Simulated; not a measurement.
# ReO6YSr2, RPBE: a self-consistent calculation at fixed positions

Program: an electronic-structure code (development build), plane waves with its own PAW datasets. The cell is disordered. It was generated, and needn't be a real material.

## Input

Lengths are in Å, energies in eV and positions fractional. Keys for the starting density, mixing and convergence are left out.

```yaml
crystal:
  lattice:
    - [6.445878, -0.060355, -0.118593]
    - [-0.744503, 4.40483, -0.281098]
    - [-0.507768, 0.484895, 5.515057]
  atoms:
    - { symbol: Re, position: [0.524037, 0.768952, 0.709137] }
    - { symbol: O, position: [0.8125, 0.056502, 0.903862] }
    - { symbol: O, position: [0.840487, 0.512363, 0.701349] }
    - { symbol: O, position: [0.670173, 0.220161, 0.549989] }
    - { symbol: O, position: [0.506421, 0.765926, 0.299704] }
    - { symbol: O, position: [0.160182, 0.240885, 0.026775] }
    - { symbol: O, position: [0.739283, 0.655096, 0.427332] }
    - { symbol: "Y", position: [0.551001, 0.285404, 0.108012] }
    - { symbol: Sr, position: [0.027899, 0.700699, 0.144861] }
    - { symbol: Sr, position: [0.198773, 0.196131, 0.583902] }
kpoints:
  mp_grid: { grid: [3, 4, 3], shift: [0.5, 0.5, 0.5] }
magnetization:
  spin_polarized: false
scf:
  occupations: { method: gaussian, width: 0.0216 }
  lower_state_search: "off"
hamiltonian:
  pseudopotentials: { kind: paw }
  xc: rpbe
basis:
  ecutwfc: 420
```

## Result

- Free energy: -25243.3303 eV per cell, -2524.3330 eV per atom (its zero depends on the PAW datasets)
- Energy extrapolated to zero smearing: -25243.3284 eV per cell
- Valence electrons: 82
- k-points at the start of the run: 18
- Spin: not polarised

Electrons near each atom are the smooth valence density's integral over a sphere (radii in Å: Re 1.40, O 0.95, Y 1.40, Sr 1.40). The spheres may overlap, only waves up to 11 Å⁻¹ are summed, and the values aren't ionic charges.

| Atom | Electrons |
|---|---|
| Re 1 | 13.29 |
| O 2 | 5.49 |
| O 3 | 5.41 |
| O 4 | 5.44 |
| O 5 | 5.54 |
| O 6 | 5.56 |
| O 7 | 5.52 |
| Y 8 | 8.81 |
| Sr 9 | 8.10 |
| Sr 10 | 8.11 |

Long-wave Fourier components of the smooth valence density, as its integral over the cell times exp(-iG·r), in electrons:

| h k l | d, Å | Re | Im |
|---|---|---|---|
| 1 0 0 | 6.313 | -11.3 | 11.5 |
| 0 0 1 | 5.524 | -1.63 | 6.09 |
| 0 1 0 | 4.407 | -1.31 | 1.49 |
| 1 0 -1 | 4.393 | 11.9 | -2.20 |
| 1 0 1 | 3.956 | 2.96 | -7.02 |
| 1 -1 0 | 3.944 | 4.43 | 2.35 |
| 0 1 1 | 3.479 | 4.35 | -3.14 |
| 0 1 -1 | 3.412 | 1.45 | -9.39 |
| 1 1 0 | 3.354 | -8.44 | -9.11 |
| 1 -1 -1 | 3.345 | 9.78 | 0.46 |
| 2 0 0 | 3.157 | 3.84 | -12.0 |
| 1 -1 1 | 3.090 | -9.98 | -0.40 |
| 1 1 -1 | 2.920 | -5.07 | 14.7 |
| 2 0 -1 | 2.874 | 12.7 | 7.33 |

This state isn't known to be the ground state.
